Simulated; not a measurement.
# Sn2Lu, PBE: a self-consistent calculation at fixed positions

Program: an electronic-structure code (development build), plane waves with its own PAW datasets. The cell is a known structure type with other elements put in, then strained and with its atoms displaced. It was generated, and needn't be a real material.

## Input

Lengths are in Å, energies in eV and positions fractional. Keys for the starting density, mixing and convergence are left out.

```yaml
crystal:
  lattice:
    - [2.468292, 4.077693, 0.005474]
    - [-2.492793, 4.091839, 0.09073]
    - [-0.061263, 0.039912, 3.448452]
  atoms:
    - { symbol: Sn, position: [0.41254, 0.273991, 0.465335] }
    - { symbol: Sn, position: [0.672038, 0.631875, 0.484109] }
    - { symbol: Lu, position: [0.968736, 0.01758, 0.014313] }
kpoints:
  mp_grid: { grid: [4, 4, 5], shift: [0.0, 0.5, 0.5] }
magnetization:
  spin_polarized: false
scf:
  occupations: { method: fermi_dirac }
  lower_state_search: "off"
hamiltonian:
  pseudopotentials: { kind: paw }
  xc: pbe
basis:
  ecutwfc: 420
```

## Result

- Free energy: -26780.3173 eV per cell, -8926.7724 eV per atom (its zero depends on the PAW datasets)
- Energy extrapolated to zero smearing: -26780.2900 eV per cell
- Valence electrons: 53
- k-points at the start of the run: 40
- Spin: not polarised

Electrons near each atom are the smooth valence density's integral over a sphere (radii in Å: Sn 1.40, Lu 1.40). The spheres may overlap, only waves up to 11 Å⁻¹ are summed, and the values aren't ionic charges.

| Atom | Electrons |
|---|---|
| Sn 1 | 12.54 |
| Sn 2 | 12.50 |
| Lu 3 | 22.95 |

Long-wave Fourier components of the smooth valence density, as the integral over the cell of the density times exp(-iG·r), in electrons:

| h k l | d, Å | Re | Im |
|---|---|---|---|
| 0 1 0 | 4.249 | 11.5 | -4.88 |
| 1 0 0 | 4.229 | 6.05 | 7.72 |
| 1 1 0 | 4.084 | 12.5 | 1.51 |
| 0 0 1 | 3.446 | 0.38 | -4.55 |
| 0 1 1 | 2.733 | 20.9 | -0.79 |
| 1 0 -1 | 2.695 | 25.1 | 0.12 |
| 1 1 1 | 2.664 | 21.8 | 1.07 |
| 1 0 1 | 2.649 | 24.9 | 0.71 |
| 0 1 -1 | 2.623 | 22.6 | 0.60 |
| 1 1 -1 | 2.604 | 19.6 | 2.19 |
| 1 -1 0 | 2.479 | 25.3 | -2.27 |
| 1 2 0 | 2.392 | 27.1 | 3.80 |
| 2 1 0 | 2.381 | 25.7 | 1.29 |
| 0 2 0 | 2.124 | 7.17 | -6.84 |

This state isn't known to be the ground state.
